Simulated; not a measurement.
# F6KRb2Bi, PBE: a self-consistent calculation at fixed positions

Program: an electronic-structure code (development build), plane waves with its own PAW datasets. The cell matches entry 1525837 of the Crystallography Open Database, at 1.014 times its volume per atom.

## Input

Lengths are in Å, energies in eV and positions fractional. Keys for the starting density, mixing and convergence are left out.

```yaml
crystal:
  lattice:
    - [0.0, 4.70670485, 4.70670485]
    - [4.70670485, 0.0, 4.70670485]
    - [4.70670485, 4.70670485, 0.0]
  atoms:
    - { symbol: F, position: [0.765, 0.235, 0.235] }
    - { symbol: F, position: [0.235, 0.765, 0.235] }
    - { symbol: F, position: [0.235, 0.765, 0.765] }
    - { symbol: F, position: [0.765, 0.235, 0.765] }
    - { symbol: F, position: [0.235, 0.235, 0.765] }
    - { symbol: F, position: [0.765, 0.765, 0.235] }
    - { symbol: K, position: [0.5, 0.5, 0.5] }
    - { symbol: Rb, position: [0.25, 0.25, 0.25] }
    - { symbol: Rb, position: [0.75, 0.75, 0.75] }
    - { symbol: Bi, position: [0.0, 0.0, 0.0] }
kpoints:
  mp_grid: { grid: [4, 4, 4], shift: [0.0, 0.0, 0.0] }
magnetization:
  spin_polarized: false
scf:
  occupations: { method: fermi_dirac }
hamiltonian:
  pseudopotentials: { kind: paw }
  xc: pbe
basis:
  ecutwfc: 420
```

## Result

- Free energy: -25328.6486 eV per cell, -2532.8649 eV per atom (its zero depends on the PAW datasets)
- Energy extrapolated to zero smearing: -25328.6486 eV per cell
- Valence electrons: 84
- k-points at the start of the run: 8
- Spin: not polarised

Electrons near each atom are the smooth valence density's integral over a sphere (radii in Å: F 0.96, K 1.40, Rb 1.40, Bi 1.40). The spheres may overlap, only waves up to 11 Å⁻¹ are summed, and the values aren't ionic charges.

| Atom | Electrons |
|---|---|
| F 1 | 6.70 |
| F 2 | 6.70 |
| F 3 | 6.70 |
| F 4 | 6.70 |
| F 5 | 6.70 |
| F 6 | 6.70 |
| K 7 | 7.94 |
| Rb 8 | 7.42 |
| Rb 9 | 7.42 |
| Bi 10 | 12.76 |

Long-wave Fourier components of the smooth valence density, as its integral over the cell times exp(-iG·r), in electrons:

| h k l | d, Å | Re | Im |
|---|---|---|---|
| 0 0 1 | 5.435 | 8.18 | 0.00 |
| 0 1 0 | 5.435 | 8.18 | 0.00 |
| 1 0 0 | 5.435 | 8.18 | 0.00 |
| 1 1 1 | 5.435 | 8.18 | 0.00 |
| 0 1 1 | 4.707 | 18.6 | 0.00 |
| 1 0 1 | 4.707 | 18.6 | 0.00 |
| 1 1 0 | 4.707 | 18.6 | 0.00 |
| 0 1 -1 | 3.328 | 12.3 | 0.00 |
| 1 0 -1 | 3.328 | 12.3 | 0.00 |
| 1 1 2 | 3.328 | 12.3 | 0.00 |
| 1 2 1 | 3.328 | 12.3 | 0.00 |
| 1 -1 0 | 3.328 | 12.3 | 0.00 |
| 2 1 1 | 3.328 | 12.3 | 0.00 |
| 0 1 2 | 2.838 | 1.62 | 0.00 |

This state isn't known to be the ground state.
